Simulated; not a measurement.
# LuAl8Fe4, r2SCAN: a self-consistent calculation at fixed positions

Program: an electronic-structure code (development build), plane waves with its own PAW datasets. The cell is a slab in vacuum. It was generated, and needn't be a real material.

## Input

Lengths are in Å, energies in eV and positions fractional. Keys for the starting density, mixing and convergence are left out.

```yaml
crystal:
  lattice:
    - [6.732468, 0.0, 0.0]
    - [0.922372, -6.720429, 0.0]
    - [0.0, 0.0, 20.16308191]
  atoms:
    - { symbol: Lu, position: [0.951802, 0.959667, 0.43301238] }
    - { symbol: Al, position: [0.061231, 0.593148, 0.52226206] }
    - { symbol: Al, position: [0.739877, 0.657139, 0.48371351] }
    - { symbol: Al, position: [0.639983, 0.069385, 0.51932539] }
    - { symbol: Al, position: [0.044941, 0.00072, 0.57843746] }
    - { symbol: Al, position: [0.636737, 0.34627, 0.42420691] }
    - { symbol: Al, position: [0.247178, 0.205817, 0.5011412] }
    - { symbol: Al, position: [0.295036, 0.607675, 0.42967966] }
    - { symbol: Al, position: [0.462708, 0.456967, 0.56795011] }
    - { symbol: Fe, position: [0.828274, 0.337512, 0.52253998] }
    - { symbol: Fe, position: [0.358907, 0.880932, 0.52251499] }
    - { symbol: Fe, position: [0.979162, 0.448133, 0.43737877] }
    - { symbol: Fe, position: [0.44704, 0.020518, 0.42156254] }
kpoints:
  mp_grid: { grid: [3, 3, 1], shift: [0.0, 0.0, 0.0] }
magnetization:
  spin_polarized: false
scf:
  occupations: { method: fermi_dirac, width: 0.0159 }
  lower_state_search: "off"
hamiltonian:
  pseudopotentials: { kind: paw }
  xc: r2scan
efield:
  axis: 3
  dipole_correction: true
  amplitude: -0.242
basis:
  ecutwfc: 500
```

## Result

- Free energy: -36998.4854 eV per cell, -2846.0373 eV per atom (its zero depends on the PAW datasets)
- Energy extrapolated to zero smearing: -36998.4809 eV per cell
- Valence electrons: 113
- k-points at the start of the run: 5
- Spin: not polarised

Electrons near each atom are the smooth valence density's integral over a sphere (radii in Å: Lu 1.40, Al 1.40, Fe 1.40). The spheres may overlap, only waves up to 11 Å⁻¹ are summed, and the values aren't ionic charges.

| Atom | Electrons |
|---|---|
| Lu 1 | 22.82 |
| Al 2 | 2.65 |
| Al 3 | 2.56 |
| Al 4 | 2.40 |
| Al 5 | 1.95 |
| Al 6 | 2.21 |
| Al 7 | 2.43 |
| Al 8 | 2.06 |
| Al 9 | 1.83 |
| Fe 10 | 16.15 |
| Fe 11 | 15.81 |
| Fe 12 | 16.19 |
| Fe 13 | 15.54 |

Long-wave Fourier components of the smooth valence density, as its integral over the cell times exp(-iG·r), in electrons:

| h k l | d, Å | Re | Im |
|---|---|---|---|
| 0 0 1 | 20.163 | -104 | -18.6 |
| 0 0 2 | 10.082 | 81.7 | 32.1 |
| 0 0 3 | 6.721 | -51.3 | -37.0 |
| 0 1 0 | 6.720 | 22.3 | -4.60 |
| 1 0 0 | 6.670 | 18.4 | 4.77 |
| 0 1 1 | 6.376 | -19.8 | -4.03 |
| 0 1 -1 | 6.376 | -20.0 | 12.7 |
| 1 0 1 | 6.332 | -15.7 | -11.7 |
| 1 0 -1 | 6.332 | -18.6 | 2.28 |
| 0 1 2 | 5.592 | 13.1 | 11.0 |
| 0 1 -2 | 5.592 | 13.6 | -18.1 |
| 1 0 2 | 5.563 | 10.9 | 17.6 |
| 1 0 -2 | 5.563 | 16.1 | -8.82 |
| 1 1 0 | 5.093 | 1.30 | -21.1 |

This state isn't known to be the ground state.
